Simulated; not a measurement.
# B2Sn5Rh6, PBE: a self-consistent calculation at fixed positions

Program: an electronic-structure code (development build), plane waves with its own PAW datasets. The cell is strained, with displaced atoms. It was generated, and needn't be a real material.

## Input

Lengths are in Å, energies in eV and positions fractional. Keys for the starting density, mixing and convergence are left out.

```yaml
crystal:
  lattice:
    - [3.435012, 5.857289, 0.140314]
    - [-3.218502, 5.732286, 0.025873]
    - [0.097403, 0.081664, 5.710009]
  atoms:
    - { symbol: B, position: [0.011026, 0.970351, 0.516534] }
    - { symbol: Sn, position: [0.978576, 0.596581, 0.993961] }
    - { symbol: Sn, position: [0.607483, 0.405844, 0.994318] }
    - { symbol: Sn, position: [0.410269, 0.000372, 0.007181] }
    - { symbol: B, position: [0.014349, 0.99036, 0.047351] }
    - { symbol: Sn, position: [0.359003, 0.293354, 0.51121] }
    - { symbol: Sn, position: [0.628999, 0.697468, 0.504049] }
    - { symbol: Rh, position: [0.279086, 0.763109, 0.228648] }
    - { symbol: Rh, position: [0.770066, 0.987451, 0.707673] }
    - { symbol: Rh, position: [0.057058, 0.24012, 0.249117] }
    - { symbol: Rh, position: [0.255594, 0.763692, 0.7834] }
    - { symbol: Rh, position: [0.750836, 0.97736, 0.217381] }
    - { symbol: Rh, position: [0.023359, 0.267317, 0.737015] }
kpoints:
  mp_grid: { grid: [3, 3, 3], shift: [0.0, 0.5, 0.0] }
magnetization:
  spin_polarized: false
scf:
  occupations: { method: fermi_dirac }
  lower_state_search: "off"
hamiltonian:
  pseudopotentials: { kind: paw }
  xc: pbe
basis:
  ecutwfc: 420
```

## Result

- Free energy: -68852.8928 eV per cell, -5296.3764 eV per atom (its zero depends on the PAW datasets)
- Energy extrapolated to zero smearing: -68852.7965 eV per cell
- Valence electrons: 178
- k-points at the start of the run: 14
- Spin: not polarised

Electrons near each atom are the smooth valence density's integral over a sphere (radii in Å: B 1.15, Sn 1.40, Rh 1.40). The spheres may overlap, only waves up to 11 Å⁻¹ are summed, and the values aren't ionic charges.

| Atom | Electrons |
|---|---|
| B 1 | 3.01 |
| Sn 2 | 12.49 |
| Sn 3 | 12.31 |
| Sn 4 | 12.61 |
| B 5 | 3.19 |
| Sn 6 | 12.23 |
| Sn 7 | 12.21 |
| Rh 8 | 16.72 |
| Rh 9 | 16.54 |
| Rh 10 | 16.52 |
| Rh 11 | 16.57 |
| Rh 12 | 16.58 |
| Rh 13 | 16.38 |

Long-wave Fourier components of the smooth valence density, as its integral over the cell times exp(-iG·r), in electrons:

| h k l | d, Å | Re | Im |
|---|---|---|---|
| 1 0 0 | 5.859 | 9.24 | -5.63 |
| 1 1 0 | 5.790 | 3.54 | -7.24 |
| 0 0 1 | 5.706 | 14.6 | 0.56 |
| 0 1 0 | 5.676 | 21.4 | 3.76 |
| 1 0 1 | 4.179 | 2.46 | 1.21 |
| 1 1 1 | 4.122 | 4.63 | 0.73 |
| 0 1 -1 | 4.054 | -2.21 | 9.61 |
| 1 1 -1 | 4.009 | 9.43 | -4.42 |
| 1 0 -1 | 4.002 | 7.49 | -5.98 |
| 0 1 1 | 3.994 | 0.45 | 1.53 |
| 2 1 0 | 3.393 | -32.6 | -22.9 |
| 1 -1 0 | 3.324 | -6.14 | 25.9 |
| 1 2 0 | 3.286 | -10.3 | 36.9 |
| 2 1 1 | 2.971 | -26.9 | 15.4 |

This state isn't known to be the ground state.
